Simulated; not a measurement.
# Ba2Au4F7B, a composed functional: a self-consistent calculation at fixed positions

Program: an electronic-structure code (development build), plane waves with its own PAW datasets. The cell is a crystal's, with a point defect. It was generated, and needn't be a real material.

## Input

Lengths are in Å, energies in eV and positions fractional. Keys for the starting density, mixing and convergence are left out.

```yaml
crystal:
  lattice:
    - [-0.023758, 6.834318, 0.045663]
    - [6.859987, -0.023758, 0.011835]
    - [3.40868, 3.368879, -5.392373]
  atoms:
    - { symbol: Ba, position: [0.373323, 0.123253, 0.755122] }
    - { symbol: Ba, position: [0.615521, 0.875172, 0.251712] }
    - { symbol: Au, position: [0.494982, 0.505789, 0.996175] }
    - { symbol: Au, position: [0.99501, 0.48924, 0.504049] }
    - { symbol: Au, position: [0.994837, 0.502587, 0.004068] }
    - { symbol: Au, position: [0.00284, 0.00898, 0.490752] }
    - { symbol: F, position: [0.341565, 0.469266, 0.344127] }
    - { symbol: B, position: [0.977209, 0.312244, 0.844805] }
    - { symbol: F, position: [0.811794, 0.176318, 0.34704] }
    - { symbol: F, position: [0.672858, 0.843803, 0.850544] }
    - { symbol: F, position: [0.662254, 0.528725, 0.650297] }
    - { symbol: F, position: [0.01948, 0.693807, 0.150535] }
    - { symbol: F, position: [0.18406, 0.817272, 0.663278] }
    - { symbol: F, position: [0.324011, 0.162859, 0.152232] }
kpoints:
  mp_grid: { grid: [3, 3, 4], shift: [0.5, 0.5, 0.5] }
magnetization:
  spin_polarized: false
scf:
  occupations: { method: fermi_dirac }
  lower_state_search: "off"
hamiltonian:
  pseudopotentials: { kind: paw }
  xc:
    exchange: { pbe: { weight: 1.0, kappa: 0.964, mu: 0.2772 } }
    correlation: { pbe: { weight: 1.0, beta: 0.0602 } }
basis:
  ecutwfc: 420
```

## Result

- Free energy: -70889.6565 eV per cell, -5063.5469 eV per atom (its zero depends on the PAW datasets)
- Energy extrapolated to zero smearing: -70889.5543 eV per cell
- Valence electrons: 148
- k-points at the start of the run: 18
- Spin: not polarised

Electrons near each atom are the smooth valence density's integral over a sphere (radii in Å: Ba 1.40, Au 1.40, F 0.96, B 1.15). The spheres may overlap, only waves up to 11 Å⁻¹ are summed, and the values aren't ionic charges.

| Atom | Electrons |
|---|---|
| Ba 1 | 7.31 |
| Ba 2 | 7.31 |
| Au 3 | 17.91 |
| Au 4 | 17.93 |
| Au 5 | 17.96 |
| Au 6 | 17.88 |
| F 7 | 6.72 |
| B 8 | 2.64 |
| F 9 | 6.73 |
| F 10 | 6.71 |
| F 11 | 6.72 |
| F 12 | 6.74 |
| F 13 | 6.71 |
| F 14 | 6.73 |

Long-wave Fourier components of the smooth valence density, as its integral over the cell times exp(-iG·r), in electrons:

| h k l | d, Å | Re | Im |
|---|---|---|---|
| 1 0 0 | 5.816 | 24.0 | -0.46 |
| 0 1 0 | 5.806 | -26.3 | 2.58 |
| 0 1 1 | 5.788 | -30.5 | 5.14 |
| 1 0 1 | 5.746 | -29.9 | -5.06 |
| 0 0 1 | 5.421 | -1.57 | -3.69 |
| 1 -1 0 | 4.858 | 2.35 | -2.04 |
| 1 1 1 | 4.825 | -2.56 | 5.16 |
| 1 -1 -1 | 3.631 | -8.60 | -3.50 |
| 1 1 0 | 3.626 | -6.26 | 1.49 |
| 1 -1 1 | 3.605 | 10.8 | -2.45 |
| 1 1 2 | 3.583 | 2.39 | 0.35 |
| 0 2 1 | 3.430 | -16.0 | -0.62 |
| 2 0 1 | 3.417 | 20.6 | -3.37 |
| 1 0 -1 | 3.212 | -20.0 | 2.76 |

This state isn't known to be the ground state.
